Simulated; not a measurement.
# Th2, PBE: a self-consistent calculation at fixed positions

Program: an electronic-structure code (development build), plane waves with its own PAW datasets. The cell is a known structure type with other elements put in, then strained and with its atoms displaced. It was generated, and needn't be a real material.

## Input

Lengths are in Å, energies in eV and positions fractional. Keys for the starting density, mixing and convergence are left out.

```yaml
crystal:
  lattice:
    - [1.998783, 3.467869, 0.003282]
    - [-2.00939, 3.473994, -0.000628]
    - [0.006226, 0.00244, 6.376481]
  atoms:
    - { symbol: Th, position: [0.413147, 0.277343, 0.231021] }
    - { symbol: Th, position: [0.722067, 0.554285, 0.696728] }
kpoints:
  mp_grid: { grid: [5, 5, 3], shift: [0.0, 0.5, 0.0] }
magnetization:
  spin_polarized: false
scf:
  occupations: { method: gaussian, width: 0.077 }
  lower_state_search: "off"
hamiltonian:
  pseudopotentials: { kind: paw }
  xc: pbe
basis:
  ecutwfc: 420
```

## Result

- Free energy: -26466.2293 eV per cell, -13233.1147 eV per atom (its zero depends on the PAW datasets)
- Energy extrapolated to zero smearing: -26466.2233 eV per cell
- Valence electrons: 24
- k-points at the start of the run: 38
- Spin: not polarised

Electrons near each atom are the smooth valence density's integral over a sphere (radii in Å: Th 1.40). The spheres may overlap, only waves up to 11 Å⁻¹ are summed, and the values aren't ionic charges.

| Atom | Electrons |
|---|---|
| Th 1 | 8.41 |
| Th 2 | 8.41 |

Long-wave Fourier components of the smooth valence density, as its integral over the cell times exp(-iG·r), in electrons:

| h k l | d, Å | Re | Im |
|---|---|---|---|
| 0 0 1 | 6.377 | -1.94 | -0.45 |
| 0 1 0 | 3.476 | -5.44 | -3.18 |
| 1 1 0 | 3.471 | -2.57 | -0.27 |
| 1 0 0 | 3.466 | -4.99 | 2.26 |
| 0 0 2 | 3.188 | -7.28 | -3.55 |
| 0 1 -1 | 3.054 | 6.08 | 1.90 |
| 0 1 1 | 3.050 | -3.80 | -3.58 |
| 1 1 1 | 3.050 | 7.12 | 2.45 |
| 1 0 1 | 3.048 | -5.60 | 1.12 |
| 1 1 -1 | 3.048 | -7.00 | 0.86 |
| 1 0 -1 | 3.043 | 5.32 | -4.06 |
| 0 1 -2 | 2.351 | 2.02 | 0.15 |
| 1 0 2 | 2.349 | 2.98 | 0.09 |
| 1 1 2 | 2.349 | 0.30 | 0.19 |

This state isn't known to be the ground state.
